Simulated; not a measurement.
# Si2Se4Hg, a composed functional: a self-consistent calculation at fixed positions

Program: an electronic-structure code (development build), plane waves with its own PAW datasets. The cell is a known structure type with other elements put in, at an estimated volume. It was generated, and needn't be a real material.

## Input

Lengths are in Å, energies in eV and positions fractional. Keys for the starting density, mixing and convergence are left out.

```yaml
crystal:
  lattice:
    - [0.0, 5.749562, 0.0]
    - [5.749562, 0.0, 0.0]
    - [2.874781, 2.874781, -5.422597]
  atoms:
    - { symbol: Si, position: [0.75, 0.25, 0.5] }
    - { symbol: Se, position: [0.375, 0.375, 0.75] }
    - { symbol: Se, position: [0.625, 0.125, 0.25] }
    - { symbol: Se, position: [0.875, 0.875, 0.75] }
    - { symbol: Se, position: [0.125, 0.625, 0.25] }
    - { symbol: Si, position: [0.5, 0.5, 0.0] }
    - { symbol: Hg, position: [0.0, 0.0, 0.0] }
kpoints:
  mp_grid: { grid: [4, 4, 4], shift: [0.0, 0.0, 0.5] }
magnetization:
  spin_polarized: false
scf:
  occupations: { method: fermi_dirac }
  lower_state_search: "off"
hamiltonian:
  pseudopotentials: { kind: paw }
  xc:
    exchange: { pbe: { weight: 1.0, kappa: 1.243, mu: 0.2667 } }
    correlation: pbesol
basis:
  ecutwfc: 420
```

## Result

- Free energy: -37237.0362 eV per cell, -5319.5766 eV per atom (its zero depends on the PAW datasets)
- Energy extrapolated to zero smearing: -37236.9636 eV per cell
- Valence electrons: 92
- k-points at the start of the run: 12
- Spin: not polarised

Electrons near each atom are the smooth valence density's integral over a sphere (radii in Å: Si 1.40, Se 1.40, Hg 1.40). The spheres may overlap, only waves up to 11 Å⁻¹ are summed, and the values aren't ionic charges.

| Atom | Electrons |
|---|---|
| Si 1 | 3.23 |
| Se 2 | 15.15 |
| Se 3 | 15.15 |
| Se 4 | 15.15 |
| Se 5 | 15.15 |
| Si 6 | 3.25 |
| Hg 7 | 18.93 |

Long-wave Fourier components of the smooth valence density, as its integral over the cell times exp(-iG·r), in electrons:

| h k l | d, Å | Re | Im |
|---|---|---|---|
| 0 0 1 | 5.423 | 17.0 | 0.00 |
| 0 1 0 | 5.080 | 14.2 | -2.39 |
| 0 1 1 | 5.080 | 14.2 | 2.39 |
| 1 0 0 | 5.080 | 14.2 | 2.39 |
| 1 0 1 | 5.080 | 14.2 | -2.39 |
| 1 1 1 | 4.066 | 15.1 | 0.00 |
| 1 -1 0 | 4.066 | 15.1 | 0.00 |
| 1 1 0 | 3.253 | 15.8 | 45.8 |
| 1 1 2 | 3.253 | 15.8 | -45.8 |
| 1 -1 1 | 3.253 | 15.8 | 45.8 |
| 1 -1 -1 | 3.253 | 15.8 | -45.8 |
| 0 1 2 | 3.060 | 11.6 | -0.90 |
| 0 1 -1 | 3.060 | 11.6 | 0.90 |
| 1 0 2 | 3.060 | 11.6 | 0.90 |

This state isn't known to be the ground state.
